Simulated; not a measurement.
# Au4Bi8, r2SCAN: a self-consistent calculation at fixed positions

Program: an electronic-structure code (development build), plane waves with its own PAW datasets. The cell is a known structure type with other elements put in, at an estimated volume, with no exact symmetry. It was generated, and needn't be a real material.

## Input

Lengths are in Å, energies in eV and positions fractional. Keys for the starting density, mixing and convergence are left out.

```yaml
crystal:
  lattice:
    - [7.01912967, 0.11835199, 0.04977417]
    - [0.11835199, 6.96704802, -0.04301513]
    - [0.04977417, -0.04301513, 6.94778027]
  atoms:
    - { symbol: Au, position: [0.991253, 0.01144, 0.990986] }
    - { symbol: Au, position: [0.5085, 0.011097, 0.503489] }
    - { symbol: Au, position: [0.508335, 0.487337, 0.01254] }
    - { symbol: Au, position: [0.996001, 0.506532, 0.499741] }
    - { symbol: Bi, position: [0.385936, 0.37484, 0.36456] }
    - { symbol: Bi, position: [0.098937, 0.621193, 0.877499] }
    - { symbol: Bi, position: [0.871526, 0.122496, 0.618946] }
    - { symbol: Bi, position: [0.621832, 0.887434, 0.117652] }
    - { symbol: Bi, position: [0.61804, 0.632435, 0.622807] }
    - { symbol: Bi, position: [0.883627, 0.362297, 0.133758] }
    - { symbol: Bi, position: [0.136577, 0.878907, 0.368699] }
    - { symbol: Bi, position: [0.368026, 0.133584, 0.881139] }
kpoints:
  mp_grid: { grid: [3, 3, 3], shift: [0.5, 0.0, 0.0] }
magnetization:
  spin_polarized: false
scf:
  occupations: { method: fermi_dirac }
  lower_state_search: "off"
hamiltonian:
  pseudopotentials: { kind: paw }
  xc: r2scan
basis:
  ecutwfc: 500
```

## Result

- Free energy: -151942.2276 eV per cell, -12661.8523 eV per atom (its zero depends on the PAW datasets)
- Energy extrapolated to zero smearing: -151942.1393 eV per cell
- Valence electrons: 196
- k-points at the start of the run: 14
- Spin: not polarised

Electrons near each atom are the smooth valence density's integral over a sphere (radii in Å: Au 1.40, Bi 1.40). The spheres may overlap, only waves up to 11 Å⁻¹ are summed, and the values aren't ionic charges.

| Atom | Electrons |
|---|---|
| Au 1 | 17.94 |
| Au 2 | 17.92 |
| Au 3 | 17.89 |
| Au 4 | 17.88 |
| Bi 5 | 12.84 |
| Bi 6 | 12.80 |
| Bi 7 | 12.83 |
| Bi 8 | 12.81 |
| Bi 9 | 12.80 |
| Bi 10 | 12.86 |
| Bi 11 | 12.79 |
| Bi 12 | 12.83 |

Long-wave Fourier components of the smooth valence density, as its integral over the cell times exp(-iG·r), in electrons:

| h k l | d, Å | Re | Im |
|---|---|---|---|
| 1 0 0 | 7.016 | 0.21 | 3.53 |
| 0 1 0 | 6.964 | 1.51 | -4.92 |
| 0 0 1 | 6.947 | 0.83 | -2.01 |
| 1 1 0 | 5.028 | -1.03 | 2.23 |
| 1 0 1 | 4.973 | -0.19 | 2.34 |
| 0 1 -1 | 4.950 | 2.37 | -4.85 |
| 1 0 -1 | 4.901 | 3.03 | -3.01 |
| 0 1 1 | 4.887 | -1.56 | -1.26 |
| 1 -1 0 | 4.860 | -0.71 | -1.20 |
| 1 1 1 | 4.076 | 26.0 | -3.24 |
| 1 1 -1 | 4.071 | 26.9 | 3.32 |
| 1 -1 1 | 4.018 | 29.5 | 1.28 |
| 1 -1 -1 | 3.947 | 29.5 | -0.67 |
| 2 0 0 | 3.508 | 56.6 | -0.24 |

This state isn't known to be the ground state.
